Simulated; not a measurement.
# KAlS2O8, a composed functional: a self-consistent calculation at fixed positions

Program: an electronic-structure code (development build), plane waves with its own PAW datasets. The cell is strained, with displaced atoms. It was generated, and needn't be a real material.

## Input

Lengths are in Å, energies in eV and positions fractional. Keys for the starting density, mixing and convergence are left out.

```yaml
crystal:
  lattice:
    - [4.676819, 0.013261, -0.037456]
    - [-2.326925, 4.029898, 0.045551]
    - [-0.063355, 0.052389, 7.868688]
  atoms:
    - { symbol: K, position: [0.925505, 0.939266, 0.003423] }
    - { symbol: Al, position: [0.019533, 0.970159, 0.490516] }
    - { symbol: S, position: [0.319165, 0.684395, 0.229067] }
    - { symbol: S, position: [0.727225, 0.328977, 0.793673] }
    - { symbol: O, position: [0.321562, 0.678019, 0.01679] }
    - { symbol: O, position: [0.671599, 0.306755, 0.990386] }
    - { symbol: O, position: [0.292975, 0.287329, 0.317133] }
    - { symbol: O, position: [0.631608, 0.965832, 0.319678] }
    - { symbol: O, position: [0.982852, 0.671102, 0.310707] }
    - { symbol: O, position: [0.376197, 0.358758, 0.682154] }
    - { symbol: O, position: [0.989092, 0.653166, 0.648175] }
    - { symbol: O, position: [0.714375, 0.978532, 0.695642] }
kpoints:
  mp_grid: { grid: [5, 5, 3], shift: [0.5, 0.0, 0.0] }
magnetization:
  spin_polarized: false
scf:
  occupations: { method: fermi_dirac, width: 0.057 }
  lower_state_search: "off"
hamiltonian:
  pseudopotentials: { kind: paw }
  xc: { exchange: { slater: 0.26, rpw86: 0.74 }, correlation: pbe }
basis:
  ecutwfc: 420
```

## Result

- Free energy: -8393.0716 eV per cell, -699.4226 eV per atom (its zero depends on the PAW datasets)
- Energy extrapolated to zero smearing: -8393.0694 eV per cell
- Valence electrons: 72
- k-points at the start of the run: 38
- Spin: not polarised

Electrons near each atom are the smooth valence density's integral over a sphere (radii in Å: K 1.40, Al 1.40, S 1.32, O 0.95). The spheres may overlap, only waves up to 11 Å⁻¹ are summed, and the values aren't ionic charges.

| Atom | Electrons |
|---|---|
| K 1 | 7.98 |
| Al 2 | 2.54 |
| S 3 | 6.98 |
| S 4 | 6.46 |
| O 5 | 5.60 |
| O 6 | 5.70 |
| O 7 | 5.55 |
| O 8 | 5.74 |
| O 9 | 5.69 |
| O 10 | 5.44 |
| O 11 | 5.63 |
| O 12 | 5.51 |

Long-wave Fourier components of the smooth valence density, as the integral over the cell of the density times exp(-iG·r), in electrons:

| h k l | d, Å | Re | Im |
|---|---|---|---|
| 0 0 1 | 7.867 | 4.62 | -1.16 |
| 1 0 0 | 4.057 | 0.61 | 3.94 |
| 0 1 0 | 4.036 | 0.04 | 3.89 |
| 1 -1 0 | 4.036 | -1.55 | 0.51 |
| 0 0 2 | 3.934 | -8.00 | -0.53 |
| 1 -1 -1 | 3.622 | -5.73 | 0.76 |
| 1 0 -1 | 3.616 | 7.15 | 2.84 |
| 0 1 1 | 3.611 | 7.22 | -1.41 |
| 1 0 1 | 3.595 | -9.26 | 3.06 |
| 0 1 -1 | 3.572 | -4.85 | 2.20 |
| 1 -1 1 | 3.562 | 0.65 | 2.90 |
| 1 -1 -2 | 2.846 | -0.83 | -0.52 |
| 0 1 2 | 2.836 | 5.40 | 4.04 |
| 1 0 -2 | 2.834 | 4.48 | 2.59 |

This state isn't known to be the ground state.
